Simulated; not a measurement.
# Rh8Sr4F6MoNa, PBE: a self-consistent calculation at fixed positions

Program: an electronic-structure code (development build), plane waves with its own PAW datasets. The cell is a stack of two films. It was generated, and needn't be a real material.

## Input

Lengths are in Å, energies in eV and positions fractional. Keys for the starting density, mixing and convergence are left out.

```yaml
crystal:
  lattice:
    - [5.561234, -0.101813, 0.096706]
    - [2.86879, -4.957815, 0.068347]
    - [0.249579, -0.059584, 14.733009]
  atoms:
    - { symbol: Rh, position: [0.627415, 0.045423, 0.054217] }
    - { symbol: Rh, position: [0.969977, 0.379444, 0.342005] }
    - { symbol: Rh, position: [0.139523, 0.04673, 0.054332] }
    - { symbol: Rh, position: [0.463977, 0.379118, 0.340126] }
    - { symbol: Rh, position: [0.627343, 0.550048, 0.059239] }
    - { symbol: Rh, position: [0.962121, 0.875803, 0.342183] }
    - { symbol: Rh, position: [0.801006, 0.20298, 0.199287] }
    - { symbol: Rh, position: [0.123667, 0.544528, 0.482648] }
    - { symbol: Sr, position: [0.12115, 0.547924, 0.161603] }
    - { symbol: Sr, position: [0.465629, 0.875344, 0.445801] }
    - { symbol: Sr, position: [0.460167, 0.879335, 0.235514] }
    - { symbol: Sr, position: [0.797485, 0.216321, 0.522925] }
    - { symbol: F, position: [0.088711, 0.305565, 0.664054] }
    - { symbol: F, position: [0.241999, 0.012684, 0.811492] }
    - { symbol: F, position: [0.810053, 0.020538, 0.813287] }
    - { symbol: F, position: [0.664567, 0.311165, 0.664333] }
    - { symbol: F, position: [0.801811, 0.451382, 0.811176] }
    - { symbol: F, position: [0.093984, 0.878501, 0.663148] }
    - { symbol: Mo, position: [0.949971, 0.175199, 0.73791] }
    - { symbol: Na, position: [0.616664, 0.83396, 0.90781] }
kpoints:
  mp_grid: { grid: [4, 4, 2], shift: [0.0, 0.0, 0.0] }
magnetization:
  spin_polarized: false
scf:
  occupations: { method: fermi_dirac }
  lower_state_search: "off"
hamiltonian:
  pseudopotentials: { kind: paw }
  xc: pbe
basis:
  ecutwfc: 420
```

## Result

- Free energy: -76691.9987 eV per cell, -3834.5999 eV per atom (its zero depends on the PAW datasets)
- Energy extrapolated to zero smearing: -76691.6334 eV per cell
- Valence electrons: 241
- k-points at the start of the run: 20
- Spin: not polarised

Electrons near each atom are the smooth valence density's integral over a sphere (radii in Å: Rh 1.40, Sr 1.40, F 0.96, Mo 1.40, Na 1.40). The spheres may overlap, only waves up to 11 Å⁻¹ are summed, and the values aren't ionic charges.

| Atom | Electrons |
|---|---|
| Rh 1 | 16.09 |
| Rh 2 | 16.23 |
| Rh 3 | 16.05 |
| Rh 4 | 16.24 |
| Rh 5 | 16.09 |
| Rh 6 | 16.24 |
| Rh 7 | 16.25 |
| Rh 8 | 16.19 |
| Sr 9 | 8.17 |
| Sr 10 | 8.16 |
| Sr 11 | 8.22 |
| Sr 12 | 8.21 |
| F 13 | 6.89 |
| F 14 | 6.81 |
| F 15 | 6.80 |
| F 16 | 6.89 |
| F 17 | 6.84 |
| F 18 | 6.78 |
| Mo 19 | 15.72 |
| Na 20 | 8.45 |

Long-wave Fourier components of the smooth valence density, as its integral over the cell times exp(-iG·r), in electrons:

| h k l | d, Å | Re | Im |
|---|---|---|---|
| 0 0 1 | 14.726 | -0.56 | -41.0 |
| 0 0 2 | 7.363 | -10.7 | 2.72 |
| 1 1 0 | 4.911 | 25.8 | -14.0 |
| 0 0 3 | 4.909 | 21.4 | -46.2 |
| 0 1 0 | 4.904 | 13.8 | -31.2 |
| 1 0 0 | 4.761 | 27.6 | 26.7 |
| 1 1 1 | 4.707 | 18.0 | -24.2 |
| 0 1 1 | 4.663 | 32.0 | 20.2 |
| 0 1 -1 | 4.643 | 26.4 | -8.22 |
| 1 1 -1 | 4.612 | -23.3 | -26.1 |
| 1 0 1 | 4.565 | -26.9 | 29.4 |
| 1 0 -1 | 4.497 | -27.0 | 10.5 |
| 1 1 2 | 4.151 | -33.1 | -11.7 |
| 0 1 2 | 4.095 | -20.9 | 16.7 |

This state isn't known to be the ground state.
